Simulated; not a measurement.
# Hg2I4, r2SCAN: a self-consistent calculation at fixed positions

Program: an electronic-structure code (development build), plane waves with its own PAW datasets. The cell matches entry 9015723 of the Crystallography Open Database, at 1.031 times its volume per atom.

## Input

Lengths are in Å, energies in eV and positions fractional. Keys for the starting density, mixing and convergence are left out.

```yaml
crystal:
  lattice:
    - [4.40398566, 0.0, 0.0]
    - [0.0, 4.40398566, 0.0]
    - [0.0, 0.0, 12.46146127]
  atoms:
    - { symbol: Hg, position: [0.25, 0.75, 0.25] }
    - { symbol: Hg, position: [0.75, 0.25, 0.75] }
    - { symbol: I, position: [0.25, 0.25, 0.3909] }
    - { symbol: I, position: [0.25, 0.25, 0.8909] }
    - { symbol: I, position: [0.75, 0.75, 0.6091] }
    - { symbol: I, position: [0.75, 0.75, 0.1091] }
kpoints:
  mp_grid: { grid: [4, 4, 2], shift: [0.5, 0.5, 0.0] }
magnetization:
  spin_polarized: false
scf:
  occupations: { method: fermi_dirac }
  lower_state_search: "off"
hamiltonian:
  pseudopotentials: { kind: paw }
  xc: r2scan
basis:
  ecutwfc: 500
```

## Result

- Free energy: -57769.9100 eV per cell, -9628.3183 eV per atom (its zero depends on the PAW datasets)
- Energy extrapolated to zero smearing: -57769.9100 eV per cell
- Valence electrons: 108
- k-points at the start of the run: 6
- Spin: not polarised

Electrons near each atom are the smooth valence density's integral over a sphere (radii in Å: Hg 1.40, I 1.40). The spheres may overlap, only waves up to 11 Å⁻¹ are summed, and the values aren't ionic charges.

| Atom | Electrons |
|---|---|
| Hg 1 | 18.54 |
| Hg 2 | 18.54 |
| I 3 | 15.07 |
| I 4 | 15.07 |
| I 5 | 15.07 |
| I 6 | 15.07 |

Long-wave Fourier components of the smooth valence density, as its integral over the cell times exp(-iG·r), in electrons:

| h k l | d, Å | Re | Im |
|---|---|---|---|
| 0 0 2 | 6.231 | -23.5 | 0.00 |
| 0 1 1 | 4.152 | 30.5 | 0.00 |
| 0 1 -1 | 4.152 | -30.5 | 0.00 |
| 1 0 1 | 4.152 | -30.5 | 0.00 |
| 1 0 -1 | 4.152 | 30.5 | 0.00 |
| 0 1 2 | 3.596 | 45.5 | 0.00 |
| 0 1 -2 | 3.596 | -45.5 | 0.00 |
| 1 0 2 | 3.596 | 45.5 | 0.00 |
| 1 0 -2 | 3.596 | -45.5 | 0.00 |
| 0 0 4 | 3.115 | -12.8 | 0.00 |
| 1 1 0 | 3.114 | -15.8 | 0.00 |
| 1 -1 0 | 3.114 | 15.8 | 0.00 |
| 0 1 3 | 3.022 | -25.3 | 0.00 |
| 0 1 -3 | 3.022 | 25.3 | 0.00 |

This state isn't known to be the ground state.
